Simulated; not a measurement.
# Br2K2F8, PBE: a self-consistent calculation at fixed positions

Program: an electronic-structure code (development build), plane waves with its own PAW datasets. The cell matches entry 1549359 of the Crystallography Open Database, at 1.040 times its volume per atom.

## Input

Lengths are in Å, energies in eV and positions fractional. Keys for the starting density, mixing and convergence are left out.

```yaml
crystal:
  lattice:
    - [0.0, 6.180697, 0.0]
    - [6.180697, 0.0, 0.0]
    - [3.090349, 3.090349, -5.598638]
  atoms:
    - { symbol: Br, position: [0.5, 0.0, 0.0] }
    - { symbol: Br, position: [0.0, 0.5, 0.0] }
    - { symbol: K, position: [0.75, 0.75, 0.5] }
    - { symbol: K, position: [0.25, 0.25, 0.5] }
    - { symbol: F, position: [0.53397, 0.03397, 0.24222] }
    - { symbol: F, position: [0.03397, 0.22381, 0.24222] }
    - { symbol: F, position: [0.22381, 0.72381, 0.24222] }
    - { symbol: F, position: [0.72381, 0.53397, 0.24222] }
    - { symbol: F, position: [0.96603, 0.77619, 0.75778] }
    - { symbol: F, position: [0.46603, 0.96603, 0.75778] }
    - { symbol: F, position: [0.27619, 0.46603, 0.75778] }
    - { symbol: F, position: [0.77619, 0.27619, 0.75778] }
kpoints:
  mp_grid: { grid: [4, 4, 3], shift: [0.0, 0.0, 0.5] }
magnetization:
  spin_polarized: false
scf:
  occupations: { method: fermi_dirac }
  lower_state_search: "off"
hamiltonian:
  pseudopotentials: { kind: paw }
  xc: pbe
basis:
  ecutwfc: 420
```

## Result

- Free energy: -15106.7028 eV per cell, -1258.8919 eV per atom (its zero depends on the PAW datasets)
- Energy extrapolated to zero smearing: -15106.7028 eV per cell
- Valence electrons: 88
- k-points at the start of the run: 17
- Spin: not polarised

Electrons near each atom are the smooth valence density's integral over a sphere (radii in Å: Br 1.40, K 1.40, F 0.96). The spheres may overlap, only waves up to 11 Å⁻¹ are summed, and the values aren't ionic charges.

| Atom | Electrons |
|---|---|
| Br 1 | 6.54 |
| Br 2 | 6.54 |
| K 3 | 7.83 |
| K 4 | 7.83 |
| F 5 | 6.67 |
| F 6 | 6.67 |
| F 7 | 6.67 |
| F 8 | 6.67 |
| F 9 | 6.67 |
| F 10 | 6.67 |
| F 11 | 6.67 |
| F 12 | 6.67 |

Long-wave Fourier components of the smooth valence density, as its integral over the cell times exp(-iG·r), in electrons:

| h k l | d, Å | Re | Im |
|---|---|---|---|
| 0 0 1 | 5.599 | -1.86 | 0.00 |
| 1 1 1 | 4.370 | -11.1 | 0.00 |
| 1 -1 0 | 4.370 | -11.1 | 0.00 |
| 1 1 0 | 3.445 | -18.4 | 0.00 |
| 1 1 2 | 3.445 | -18.4 | 0.00 |
| 1 -1 1 | 3.445 | -18.4 | 0.00 |
| 1 -1 -1 | 3.445 | -18.4 | 0.00 |
| 0 2 1 | 3.090 | -0.70 | 0.00 |
| 2 0 1 | 3.090 | -0.70 | 0.00 |
| 0 0 2 | 2.799 | -27.6 | 0.00 |
| 0 2 2 | 2.705 | -5.99 | 0.00 |
| 2 0 2 | 2.705 | -5.99 | 0.00 |
| 0 2 0 | 2.705 | -5.99 | 0.00 |
| 2 0 0 | 2.705 | -5.99 | 0.00 |

This state isn't known to be the ground state.
